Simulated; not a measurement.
# Te6Cr2Ge2, PBE with spin-orbit coupling: a self-consistent calculation at fixed positions

Program: an electronic-structure code (development build), plane waves with its own PAW datasets. The cell is strained, with displaced atoms. It was generated, and needn't be a real material.

## Input

Lengths are in Å, energies in eV and positions fractional. Keys for the starting density, mixing and convergence are left out.

```yaml
crystal:
  lattice:
    - [6.941939, 0.005425, -0.01579]
    - [-3.466271, 5.971975, 0.190396]
    - [-3.485206, 2.199758, 6.966253]
  atoms:
    - { symbol: Te, position: [0.897375, 0.714201, 0.751188] }
    - { symbol: Te, position: [0.280391, 0.446087, 0.742908] }
    - { symbol: Te, position: [0.538355, 0.122373, 0.737267] }
    - { symbol: Te, position: [0.108572, 0.274416, 0.276883] }
    - { symbol: Te, position: [0.726066, 0.543272, 0.265297] }
    - { symbol: Te, position: [0.446613, 0.906988, 0.256764] }
    - { symbol: Cr, position: [0.325849, 0.674549, 0.974296] }
    - { symbol: Cr, position: [0.673835, 0.336234, 0.025144] }
    - { symbol: Ge, position: [0.06487, 0.939528, 0.198287] }
    - { symbol: Ge, position: [0.953937, 0.055754, 0.830971] }
kpoints:
  mp_grid: { grid: [3, 3, 3], shift: [0.5, 0.0, 0.5] }
magnetization:
  noncollinear: true
  spin_orbit: true
scf:
  occupations: { method: gaussian, width: 0.0201 }
hamiltonian:
  pseudopotentials: { kind: paw_fr }
  xc: pbe
basis:
  ecutwfc: 420
```

## Result

- Free energy: -57239.7172 eV per cell, -5723.9717 eV per atom (its zero depends on the PAW datasets)
- Energy extrapolated to zero smearing: -57239.7152 eV per cell
- Valence electrons: 152
- k-points at the start of the run: 14
- Spin: spinor wavefunctions, with every site's spin moment under 0.01 μB

Electrons near each atom are the smooth valence density's integral over a sphere (radii in Å: Te 1.40, Cr 1.40, Ge 1.40). The spheres may overlap, only waves up to 11 Å⁻¹ are summed, and the values aren't ionic charges.

| Atom | Electrons |
|---|---|
| Te 1 | 14.13 |
| Te 2 | 14.12 |
| Te 3 | 14.01 |
| Te 4 | 14.09 |
| Te 5 | 14.10 |
| Te 6 | 14.10 |
| Cr 7 | 12.95 |
| Cr 8 | 13.05 |
| Ge 9 | 13.06 |
| Ge 10 | 12.97 |

Long-wave Fourier components of the smooth valence density, as the integral over the cell of the density times exp(-iG·r), in electrons:

| h k l | d, Å | Re | Im |
|---|---|---|---|
| 0 0 1 | 6.888 | 29.6 | -0.69 |
| 1 -1 -1 | 5.812 | 1.69 | -2.47 |
| 1 0 0 | 5.808 | 2.64 | -2.89 |
| 0 1 0 | 5.641 | 1.26 | -2.22 |
| 0 1 1 | 5.309 | 1.57 | -0.56 |
| 1 0 -1 | 5.133 | 0.34 | 1.67 |
| 1 -1 0 | 5.109 | 4.81 | -6.42 |
| 1 -1 -2 | 3.982 | -4.37 | 1.18 |
| 1 0 1 | 3.969 | -3.03 | 0.02 |
| 0 1 -1 | 3.792 | -4.15 | 4.45 |
| 0 1 2 | 3.499 | -14.2 | 1.32 |
| 2 -1 -1 | 3.471 | 17.7 | 0.53 |
| 1 1 0 | 3.454 | 10.5 | -1.35 |
| 1 -2 -1 | 3.449 | 5.53 | -1.42 |

A later search on this cell and these settings reached a state 298 meV per atom lower, so the state above isn't the ground state.
